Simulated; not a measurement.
# Pb4Ni4F24, a composed functional: a self-consistent calculation at fixed positions

Program: an electronic-structure code (development build), plane waves with its own PAW datasets. The cell is strained, with displaced atoms. It was generated, and needn't be a real material.

## Input

Lengths are in Å, energies in eV and positions fractional. Keys for the starting density, mixing and convergence are left out.

```yaml
crystal:
  lattice:
    - [5.399378, 6.257151, 4.872053]
    - [-5.376279, 6.257837, 4.84538]
    - [0.012144, -3.10403, 4.826859]
  atoms:
    - { symbol: Pb, position: [0.249202, 0.260437, 0.992188] }
    - { symbol: Pb, position: [0.245425, 0.76077, 0.507451] }
    - { symbol: Pb, position: [0.755807, 0.254115, 0.474903] }
    - { symbol: Pb, position: [0.734594, 0.771397, 0.995195] }
    - { symbol: Ni, position: [0.014516, 0.021591, 0.001735] }
    - { symbol: Ni, position: [0.034776, 0.49273, 0.504843] }
    - { symbol: Ni, position: [0.499023, 0.974255, 0.523638] }
    - { symbol: Ni, position: [0.508391, 0.516071, 0.017815] }
    - { symbol: F, position: [0.139801, 0.293281, 0.295709] }
    - { symbol: F, position: [0.096921, 0.803415, 0.846892] }
    - { symbol: F, position: [0.631063, 0.290586, 0.840535] }
    - { symbol: F, position: [0.616131, 0.815536, 0.356173] }
    - { symbol: F, position: [0.469878, 0.118558, 0.18225] }
    - { symbol: F, position: [0.429472, 0.61241, 0.657757] }
    - { symbol: F, position: [0.951137, 0.130021, 0.707642] }
    - { symbol: F, position: [0.938188, 0.609863, 0.189693] }
    - { symbol: F, position: [0.315597, 0.440268, 0.979421] }
    - { symbol: F, position: [0.31161, 0.933295, 0.496079] }
    - { symbol: F, position: [0.830775, 0.440285, 0.445024] }
    - { symbol: F, position: [0.816053, 0.955403, 0.99133] }
    - { symbol: F, position: [0.410125, 0.160551, 0.703376] }
    - { symbol: F, position: [0.377757, 0.683334, 0.192906] }
    - { symbol: F, position: [0.895885, 0.18047, 0.193777] }
    - { symbol: F, position: [0.889993, 0.702165, 0.699257] }
    - { symbol: F, position: [0.038343, 0.373281, 0.804903] }
    - { symbol: F, position: [0.029909, 0.899431, 0.327479] }
    - { symbol: F, position: [0.530644, 0.361388, 0.287228] }
    - { symbol: F, position: [0.534291, 0.885911, 0.818581] }
    - { symbol: F, position: [0.181942, 0.060232, 0.002863] }
    - { symbol: F, position: [0.195414, 0.533014, 0.514653] }
    - { symbol: F, position: [0.672461, 0.048591, 0.49154] }
    - { symbol: F, position: [0.709918, 0.523642, 0.012382] }
kpoints:
  mp_grid: { grid: [2, 2, 3], shift: [0.0, 0.5, 0.5] }
magnetization:
  spin_polarized: false
scf:
  occupations: { method: fermi_dirac }
  lower_state_search: "off"
hamiltonian:
  pseudopotentials: { kind: paw }
  xc: { exchange: { rpw86: 0.58, slater: 0.42 }, correlation: pbesol }
basis:
  ecutwfc: 420
```

## Result

- Free energy: -89766.8673 eV per cell, -2805.2146 eV per atom (its zero depends on the PAW datasets)
- Energy extrapolated to zero smearing: -89766.4835 eV per cell
- Valence electrons: 296
- k-points at the start of the run: 6
- Spin: not polarised

Electrons near each atom are the smooth valence density's integral over a sphere (radii in Å: Pb 1.40, Ni 1.38, F 0.96). The spheres may overlap, only waves up to 11 Å⁻¹ are summed, and the values aren't ionic charges.

| Atom | Electrons |
|---|---|
| Pb 1 | 12.09 |
| Pb 2 | 12.09 |
| Pb 3 | 11.88 |
| Pb 4 | 11.87 |
| Ni 5 | 17.85 |
| Ni 6 | 17.63 |
| Ni 7 | 17.97 |
| Ni 8 | 17.26 |
| F 9 | 6.69 |
| F 10 | 6.57 |
| F 11 | 6.54 |
| F 12 | 6.66 |
| F 13 | 6.55 |
| F 14 | 6.65 |
| F 15 | 6.62 |
| F 16 | 6.58 |
| F 17 | 6.64 |
| F 18 | 6.71 |
| F 19 | 6.60 |
| F 20 | 6.60 |
| F 21 | 6.62 |
| F 22 | 6.66 |
| F 23 | 6.70 |
| F 24 | 6.60 |
| F 25 | 6.61 |
| F 26 | 6.57 |
| F 27 | 6.58 |
| F 28 | 6.68 |
| F 29 | 6.69 |
| F 30 | 6.68 |
| F 31 | 6.58 |
| F 32 | 6.58 |

Long-wave Fourier components of the smooth valence density, as its integral over the cell times exp(-iG·r), in electrons:

| h k l | d, Å | Re | Im |
|---|---|---|---|
| 1 0 0 | 8.910 | 0.39 | -3.88 |
| 0 1 0 | 8.889 | 4.47 | -3.35 |
| 1 1 0 | 7.891 | -1.22 | -2.86 |
| 0 0 1 | 5.716 | 2.79 | -1.62 |
| 1 -1 0 | 5.388 | -3.03 | 11.7 |
| 1 0 1 | 4.932 | 6.22 | 5.29 |
| 0 1 1 | 4.913 | -4.56 | -2.23 |
| 1 1 1 | 4.837 | 21.9 | -10.1 |
| 2 1 0 | 4.732 | 4.13 | -0.89 |
| 1 2 0 | 4.723 | -1.47 | -7.97 |
| 0 1 -1 | 4.709 | 4.37 | -13.8 |
| 1 0 -1 | 4.699 | -2.45 | 4.25 |
| 2 0 0 | 4.455 | 35.2 | -5.78 |
| 1 1 -1 | 4.446 | 30.5 | 4.68 |

This state isn't known to be the ground state.
